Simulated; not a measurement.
# Li2Rh2Sn8, a composed functional: a self-consistent calculation at fixed positions

Program: an electronic-structure code (development build), plane waves with its own PAW datasets. The cell matches entry 1536690 of the Crystallography Open Database, at 1.043 times its volume per atom.

## Input

Lengths are in Å, energies in eV and positions fractional. Keys for the starting density, mixing and convergence are left out.

```yaml
crystal:
  lattice:
    - [0.0, 6.680213, 0.0]
    - [6.680213, 0.0, 0.0]
    - [3.340107, 3.340107, -5.762144]
  atoms:
    - { symbol: Li, position: [0.0, 0.0, 0.0] }
    - { symbol: Li, position: [0.5, 0.5, 0.0] }
    - { symbol: Rh, position: [0.25, 0.25, 0.5] }
    - { symbol: Rh, position: [0.75, 0.75, 0.5] }
    - { symbol: Sn, position: [0.70492, 0.52566, 0.26942] }
    - { symbol: Sn, position: [0.52566, 0.02566, 0.26942] }
    - { symbol: Sn, position: [0.02566, 0.20492, 0.26942] }
    - { symbol: Sn, position: [0.20492, 0.70492, 0.26942] }
    - { symbol: Sn, position: [0.79508, 0.29508, 0.73058] }
    - { symbol: Sn, position: [0.97434, 0.79508, 0.73058] }
    - { symbol: Sn, position: [0.47434, 0.97434, 0.73058] }
    - { symbol: Sn, position: [0.29508, 0.47434, 0.73058] }
kpoints:
  mp_grid: { grid: [3, 3, 3], shift: [0.0, 0.0, 0.5] }
magnetization:
  spin_polarized: false
scf:
  occupations: { method: fermi_dirac }
  lower_state_search: "off"
hamiltonian:
  pseudopotentials: { kind: paw }
  xc: { exchange: rpbe, correlation: lda }
basis:
  ecutwfc: 420
```

## Result

- Free energy: -62057.1763 eV per cell, -5171.4314 eV per atom (its zero depends on the PAW datasets)
- Energy extrapolated to zero smearing: -62057.1180 eV per cell
- Valence electrons: 152
- k-points at the start of the run: 6
- Spin: not polarised

Electrons near each atom are the smooth valence density's integral over a sphere (radii in Å: Li 1.40, Rh 1.40, Sn 1.40). The spheres may overlap, only waves up to 11 Å⁻¹ are summed, and the values aren't ionic charges.

| Atom | Electrons |
|---|---|
| Li 1 | 2.75 |
| Li 2 | 2.75 |
| Rh 3 | 16.30 |
| Rh 4 | 16.30 |
| Sn 5 | 12.28 |
| Sn 6 | 12.28 |
| Sn 7 | 12.28 |
| Sn 8 | 12.28 |
| Sn 9 | 12.28 |
| Sn 10 | 12.28 |
| Sn 11 | 12.28 |
| Sn 12 | 12.28 |

Long-wave Fourier components of the smooth valence density, as its integral over the cell times exp(-iG·r), in electrons:

| h k l | d, Å | Re | Im |
|---|---|---|---|
| 0 0 1 | 5.762 | -36.3 | 0.00 |
| 1 1 1 | 4.724 | 7.80 | 0.00 |
| 1 -1 0 | 4.724 | 7.80 | 0.00 |
| 1 -1 1 | 3.653 | -18.1 | 0.00 |
| 1 1 0 | 3.653 | -18.1 | 0.00 |
| 1 1 2 | 3.653 | -18.1 | 0.00 |
| 1 -1 -1 | 3.653 | -18.1 | 0.00 |
| 0 2 1 | 3.340 | -3.16 | 0.00 |
| 2 0 1 | 3.340 | -3.16 | 0.00 |
| 1 2 1 | 2.892 | 32.1 | 0.00 |
| 1 2 2 | 2.892 | 32.1 | 0.00 |
| 1 -2 0 | 2.892 | -32.1 | 0.00 |
| 1 -2 -1 | 2.892 | -32.1 | 0.00 |
| 2 1 1 | 2.892 | -32.1 | 0.00 |

This state isn't known to be the ground state.
